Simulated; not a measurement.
# TlNd, HSE06: a self-consistent calculation at fixed positions

Program: an electronic-structure code (development build), plane waves with its own PAW datasets. The cell matches entry 1523864 of the Crystallography Open Database, at 1.032 times its volume per atom.

## Input

Lengths are in Å, energies in eV and positions fractional. Keys for the starting density, mixing and convergence are left out.

```yaml
crystal:
  lattice:
    - [3.88800773, 0.0, 0.0]
    - [0.0, 3.88800773, 0.0]
    - [0.0, 0.0, 3.88800773]
  atoms:
    - { symbol: Tl, position: [0.5, 0.5, 0.5] }
    - { symbol: Nd, position: [0.0, 0.0, 0.0], spin: 3.0 }
kpoints:
  mp_grid: { grid: [3, 3, 3], shift: [0, 0, 0] }
magnetization:
  spin_polarized: true
scf:
  occupations: { method: fermi_dirac, width: 0.0941 }
hamiltonian:
  pseudopotentials: { kind: paw }
  xc: hse06
basis:
  ecutwfc: 420
```

## Result

The hybrid ran on the mesh above. Its free energy and density were then corrected to a 5×5×5 mesh, by adding the change that a PBE run showed between the two meshes.

- Free energy: -18782.5180 eV per cell, -9391.2590 eV per atom (its zero depends on the PAW datasets)
- Valence electrons: 27
- Spin: collinear
- Total spin moment of the cell: about 3.7 μB

Electrons near each atom are the smooth valence density's integral over a sphere (radii in Å: Tl 1.40, Nd 1.40). The spheres may overlap, only waves up to 11 Å⁻¹ are summed, and the values aren't ionic charges. The spin moments are the program's own, from other spheres that don't overlap.

| Atom | Electrons | Spin moment, μB |
|---|---|---|
| Tl 1 | 11.40 | 0.05 |
| Nd 2 | 11.40 | 3.27 |

Long-wave Fourier components of the smooth valence density, as its integral over the cell times exp(-iG·r), in electrons:

| h k l | d, Å | Re | Im |
|---|---|---|---|
| 0 0 1 | 3.888 | -0.32 | 0.00 |
| 0 1 0 | 3.888 | -0.32 | 0.00 |
| 1 0 0 | 3.888 | -0.32 | 0.00 |
| 0 1 1 | 2.749 | 11.9 | 0.00 |
| 0 1 -1 | 2.749 | 11.9 | 0.00 |
| 1 0 1 | 2.749 | 11.9 | 0.00 |
| 1 0 -1 | 2.749 | 11.9 | 0.00 |
| 1 1 0 | 2.749 | 11.9 | 0.00 |
| 1 -1 0 | 2.749 | 11.9 | 0.00 |
| 1 1 1 | 2.245 | -0.43 | 0.00 |
| 1 1 -1 | 2.245 | -0.43 | 0.00 |
| 1 -1 1 | 2.245 | -0.43 | 0.00 |
| 1 -1 -1 | 2.245 | -0.43 | 0.00 |
| 0 0 2 | 1.944 | 6.57 | 0.00 |

This state isn't known to be the ground state. A hybrid can settle in a wrong state on a partly filled d or f shell, so these values are doubtful.
